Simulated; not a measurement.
# RuKO2, r2SCAN: a self-consistent calculation at fixed positions

Program: an electronic-structure code (development build), plane waves with its own PAW datasets. The cell is a known structure type with other elements put in, then strained and with its atoms displaced. It was generated, and needn't be a real material.

## Input

Lengths are in Å, energies in eV and positions fractional. Keys for the starting density, mixing and convergence are left out.

```yaml
crystal:
  lattice:
    - [1.699295, 2.933349, 0.004769]
    - [-1.699897, 2.933697, 0.001961]
    - [0.005315, -1.948601, 6.078546]
  atoms:
    - { symbol: Ru, position: [0.508143, 0.507295, 0.507456] }
    - { symbol: K, position: [0.055805, 0.971966, 0.009126] }
    - { symbol: O, position: [0.271178, 0.198862, 0.707233] }
    - { symbol: O, position: [0.768901, 0.764988, 0.285447] }
kpoints:
  mp_grid: { grid: [6, 6, 3], shift: [0.0, 0.0, 0.5] }
magnetization:
  spin_polarized: false
scf:
  occupations: { method: fermi_dirac, width: 0.0121 }
  lower_state_search: "off"
hamiltonian:
  pseudopotentials: { kind: paw }
  xc: r2scan
basis:
  ecutwfc: 500
```

## Result

- Free energy: -8568.0351 eV per cell, -2142.0088 eV per atom (its zero depends on the PAW datasets)
- Energy extrapolated to zero smearing: -8568.0307 eV per cell
- Valence electrons: 37
- k-points at the start of the run: 56
- Spin: not polarised

Electrons near each atom are the smooth valence density's integral over a sphere (radii in Å: Ru 1.40, K 1.40, O 0.95). The spheres may overlap, only waves up to 11 Å⁻¹ are summed, and the values aren't ionic charges.

| Atom | Electrons |
|---|---|
| Ru 1 | 14.52 |
| K 2 | 7.94 |
| O 3 | 5.53 |
| O 4 | 5.52 |

Long-wave Fourier components of the smooth valence density, as its integral over the cell times exp(-iG·r), in electrons:

| h k l | d, Å | Re | Im |
|---|---|---|---|
| 0 0 1 | 6.081 | -9.05 | 0.13 |
| 0 0 2 | 3.040 | 6.62 | -1.84 |
| 1 0 0 | 2.905 | -4.69 | -1.20 |
| 0 1 0 | 2.904 | -2.61 | 1.50 |
| 1 1 -1 | 2.895 | -3.96 | -0.13 |
| 0 1 -1 | 2.800 | 5.10 | 0.32 |
| 1 0 -1 | 2.797 | 5.32 | -0.18 |
| 1 1 0 | 2.795 | 5.22 | -1.58 |
| 1 0 1 | 2.474 | 19.0 | -3.16 |
| 0 1 1 | 2.472 | 18.7 | 0.70 |
| 1 1 -2 | 2.465 | 19.2 | -0.70 |
| 0 1 -2 | 2.290 | -1.68 | 0.84 |
| 1 1 1 | 2.289 | -0.48 | 0.22 |
| 1 0 -2 | 2.287 | -0.27 | -1.75 |

This state isn't known to be the ground state.
